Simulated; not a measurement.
# Cu6P2, LDA +U: a self-consistent calculation at fixed positions

Program: an electronic-structure code (development build), plane waves with its own PAW datasets. The cell matches entry 1528021 of the Crystallography Open Database, at 0.982 times its volume per atom.

## Input

Lengths are in Å, energies in eV and positions fractional. Keys for the starting density, mixing and convergence are left out.

```yaml
crystal:
  lattice:
    - [4.06674431, 0.0, 0.0]
    - [-2.03337216, 3.52190791, 0.0]
    - [0.0, 0.0, 7.14164825]
  atoms:
    - { symbol: Cu, position: [0.0, 0.0, 0.2], spin: 1, spin_axis: [0.0, 0.0, 1.0] }
    - { symbol: Cu, position: [0.0, 0.0, 0.8], spin: 1, spin_axis: [0.0, 0.0, 1.0] }
    - { symbol: P, position: [0.3333, 0.6667, 0.29] }
    - { symbol: P, position: [0.6667, 0.3333, 0.71] }
    - { symbol: Cu, position: [0.3333, 0.6667, 0.58], spin: 1, spin_axis: [0.0, 0.0, 1.0] }
    - { symbol: Cu, position: [0.6667, 0.3333, 0.42], spin: 1, spin_axis: [0.0, 0.0, 1.0] }
    - { symbol: Cu, position: [0.3333, 0.6667, 0.96], spin: 1, spin_axis: [0.0, 0.0, 1.0] }
    - { symbol: Cu, position: [0.6667, 0.3333, 0.04], spin: 1, spin_axis: [0.0, 0.0, 1.0] }
kpoints:
  mp_grid: { grid: [5, 5, 3], shift: [0.0, 0.0, 0.5] }
magnetization:
  noncollinear: true
  spin_orbit: false
scf:
  occupations: { method: fermi_dirac }
hamiltonian:
  pseudopotentials: { kind: paw }
  xc: lda
  hubbard:
    projectors: all-electron-ortho-atomic
    sites: [{ species: Cu, l: d, u_eff: 1.2 }]
basis:
  ecutwfc: 420
```

## Result

- Free energy: -40784.7619 eV per cell, -5098.0952 eV per atom (its zero depends on the PAW datasets)
- Energy extrapolated to zero smearing: -40784.7209 eV per cell
- Valence electrons: 124
- k-points at the start of the run: 24
- Spin: spinor wavefunctions, with every site's spin moment under 0.01 μB

Electrons near each atom are the smooth valence density's integral over a sphere (radii in Å: Cu 1.40, P 1.39). The spheres may overlap, only waves up to 11 Å⁻¹ are summed, and the values aren't ionic charges.

| Atom | Electrons |
|---|---|
| Cu 1 | 18.72 |
| Cu 2 | 18.72 |
| P 3 | 4.93 |
| P 4 | 4.93 |
| Cu 5 | 18.98 |
| Cu 6 | 18.98 |
| Cu 7 | 18.76 |
| Cu 8 | 18.76 |

Eigenvalues of the Hubbard occupation matrices (spin and orbital together):

- Cu 1 3d: 0.96 0.96 0.96 0.96 0.99 0.99 0.99 0.99 0.99 0.99
- Cu 2 3d: 0.96 0.96 0.96 0.96 0.99 0.99 0.99 0.99 0.99 0.99
- Cu 5 3d: 0.96 0.96 0.98 0.98 0.98 0.98 0.98 0.98 0.98 0.98
- Cu 6 3d: 0.96 0.96 0.98 0.98 0.98 0.98 0.98 0.98 0.98 0.98
- Cu 7 3d: 0.96 0.96 0.98 0.98 0.98 0.98 0.99 0.99 0.99 0.99
- Cu 8 3d: 0.96 0.96 0.98 0.98 0.98 0.98 0.99 0.99 0.99 0.99

Long-wave Fourier components of the smooth valence density, as its integral over the cell times exp(-iG·r), in electrons:

| h k l | d, Å | Re | Im |
|---|---|---|---|
| 0 0 1 | 7.142 | 12.4 | 0.00 |
| 0 0 2 | 3.571 | 14.8 | 0.00 |
| 0 1 0 | 3.522 | -2.32 | 0.00 |
| 1 0 0 | 3.522 | -2.32 | 0.00 |
| 1 -1 0 | 3.522 | -2.35 | 0.00 |
| 0 1 1 | 3.159 | -7.20 | 0.00 |
| 0 1 -1 | 3.159 | 23.8 | 0.00 |
| 1 0 1 | 3.159 | 23.8 | 0.00 |
| 1 0 -1 | 3.159 | -7.20 | 0.00 |
| 1 -1 1 | 3.159 | -7.20 | 0.00 |
| 1 -1 -1 | 3.159 | 23.8 | 0.00 |
| 0 1 2 | 2.507 | -31.9 | 0.00 |
| 0 1 -2 | 2.507 | -46.7 | 0.00 |
| 1 0 2 | 2.507 | -46.7 | 0.00 |

This state isn't known to be the ground state.
